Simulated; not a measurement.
# Pd2Li3F4, r2SCAN: a self-consistent calculation at fixed positions

Program: an electronic-structure code (development build), plane waves with its own PAW datasets. The cell is a crystal's, with a point defect. It was generated, and needn't be a real material.

## Input

Lengths are in Å, energies in eV and positions fractional. Keys for the starting density, mixing and convergence are left out.

```yaml
crystal:
  lattice:
    - [-1.922305, 1.485688, 4.779265]
    - [3.809239, 0.009345, -0.017114]
    - [0.014867, 6.007586, -0.014676]
  atoms:
    - { symbol: Pd, position: [0.004985, 0.020891, 0.996801] }
    - { symbol: Pd, position: [0.012901, 0.010245, 0.499469] }
    - { symbol: Li, position: [0.524187, 0.261675, 0.886776] }
    - { symbol: Li, position: [0.565375, 0.306338, 0.330617] }
    - { symbol: Li, position: [0.476439, 0.72038, 0.125927] }
    - { symbol: F, position: [0.273621, 0.123321, 0.180618] }
    - { symbol: F, position: [0.292434, 0.118913, 0.691206] }
    - { symbol: F, position: [0.705013, 0.867112, 0.319752] }
    - { symbol: F, position: [0.728094, 0.905858, 0.810656] }
kpoints:
  mp_grid: { grid: [4, 5, 3], shift: [0.5, 0.0, 0.5] }
magnetization:
  spin_polarized: false
scf:
  occupations: { method: gaussian, width: 0.0673 }
  lower_state_search: "off"
hamiltonian:
  pseudopotentials: { kind: paw }
  xc: r2scan
total_charge: 2
basis:
  ecutwfc: 500
```

## Result

- Free energy: -17841.9962 eV per cell, -1982.4440 eV per atom (its zero depends on the PAW datasets)
- Energy extrapolated to zero smearing: -17841.9827 eV per cell
- Valence electrons: 71
- k-points at the start of the run: 30
- Spin: not polarised

Electrons near each atom are the smooth valence density's integral over a sphere (radii in Å: Pd 1.40, Li 1.40, F 0.96). The spheres may overlap, only waves up to 11 Å⁻¹ are summed, and the values aren't ionic charges.

| Atom | Electrons |
|---|---|
| Pd 1 | 17.38 |
| Pd 2 | 17.21 |
| Li 3 | 3.46 |
| Li 4 | 3.06 |
| Li 5 | 3.30 |
| F 6 | 6.80 |
| F 7 | 6.71 |
| F 8 | 6.72 |
| F 9 | 6.74 |

Long-wave Fourier components of the smooth valence density, as its integral over the cell times exp(-iG·r), in electrons:

| h k l | d, Å | Re | Im |
|---|---|---|---|
| 0 0 1 | 5.739 | 2.30 | -1.55 |
| 1 0 0 | 4.774 | 17.8 | -0.81 |
| 1 0 1 | 4.359 | -1.31 | 1.82 |
| 1 -1 0 | 3.549 | 37.1 | -0.52 |
| 0 1 0 | 3.527 | 41.4 | -4.78 |
| 1 0 -1 | 3.230 | -1.37 | -2.14 |
| 0 1 1 | 3.174 | 2.18 | 1.05 |
| 1 -1 1 | 3.168 | 1.15 | 1.07 |
| 1 -1 -1 | 2.888 | -0.94 | 2.64 |
| 0 0 2 | 2.869 | 7.26 | 2.14 |
| 1 0 2 | 2.861 | 10.0 | -2.45 |
| 0 1 -1 | 2.860 | -1.50 | -2.77 |
| 2 0 1 | 2.479 | -1.12 | 0.64 |
| 2 -1 1 | 2.463 | -2.06 | -0.45 |

This state isn't known to be the ground state.
